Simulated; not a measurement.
# Be4C2, r2SCAN: a self-consistent calculation at fixed positions

Program: an electronic-structure code (development build), plane waves with its own PAW datasets. The cell is a known structure type with other elements put in, at an estimated volume, with no exact symmetry. It was generated, and needn't be a real material.

## Input

Lengths are in Å, energies in eV and positions fractional. Keys for the starting density, mixing and convergence are left out.

```yaml
crystal:
  lattice:
    - [-4.31215906, 2.07521824, 2.07792418]
    - [2.17230129, 0.00977029, 2.10059742]
    - [2.19813789, 2.1754003, -0.01606533]
  atoms:
    - { symbol: Be, position: [0.133562, 0.401299, 0.373968] }
    - { symbol: Be, position: [0.622244, 0.896827, 0.852509] }
    - { symbol: Be, position: [0.374382, 0.124047, 0.106799] }
    - { symbol: Be, position: [0.862452, 0.61318, 0.650076] }
    - { symbol: C, position: [0.997538, 0.011365, 0.990637] }
    - { symbol: C, position: [0.511165, 0.532413, 0.486669] }
kpoints:
  mp_grid: { grid: [4, 7, 7], shift: [0.0, 0.5, 0.0] }
magnetization:
  spin_polarized: false
scf:
  occupations: { method: fermi_dirac }
  lower_state_search: "off"
hamiltonian:
  pseudopotentials: { kind: paw }
  xc: r2scan
basis:
  ecutwfc: 500
```

## Result

- Free energy: -878.1014 eV per cell, -146.3502 eV per atom (its zero depends on the PAW datasets)
- Energy extrapolated to zero smearing: -878.1014 eV per cell
- Valence electrons: 16
- k-points at the start of the run: 99
- Spin: not polarised

Electrons near each atom are the smooth valence density's integral over a sphere (radii in Å: Be 1.31, C 1.06). The spheres may overlap, only waves up to 11 Å⁻¹ are summed, and the values aren't ionic charges.

| Atom | Electrons |
|---|---|
| Be 1 | 3.21 |
| Be 2 | 3.41 |
| Be 3 | 3.26 |
| Be 4 | 3.43 |
| C 5 | 4.24 |
| C 6 | 4.31 |

Long-wave Fourier components of the smooth valence density, as the integral over the cell of the density times exp(-iG·r), in electrons:

| h k l | d, Å | Re | Im |
|---|---|---|---|
| 1 0 0 | 4.867 | -0.10 | 0.30 |
| 1 -1 -1 | 2.622 | -0.06 | -0.18 |
| 0 0 1 | 2.616 | 0.03 | 0.09 |
| 0 1 0 | 2.551 | 0.01 | 0.28 |
| 1 0 -1 | 2.502 | 4.21 | -0.41 |
| 0 1 1 | 2.477 | 4.09 | -0.27 |
| 1 -1 0 | 2.464 | 3.85 | 0.44 |
| 2 0 0 | 2.433 | 3.77 | -0.23 |
| 2 -1 -1 | 2.170 | 2.38 | -0.02 |
| 1 0 1 | 2.147 | 2.34 | 0.11 |
| 1 1 0 | 2.099 | 2.22 | -0.48 |
| 2 0 -1 | 1.970 | 0.05 | 0.29 |
| 2 -1 0 | 1.960 | -0.02 | 0.04 |
| 1 1 1 | 1.943 | -0.01 | 0.22 |

This state isn't known to be the ground state.
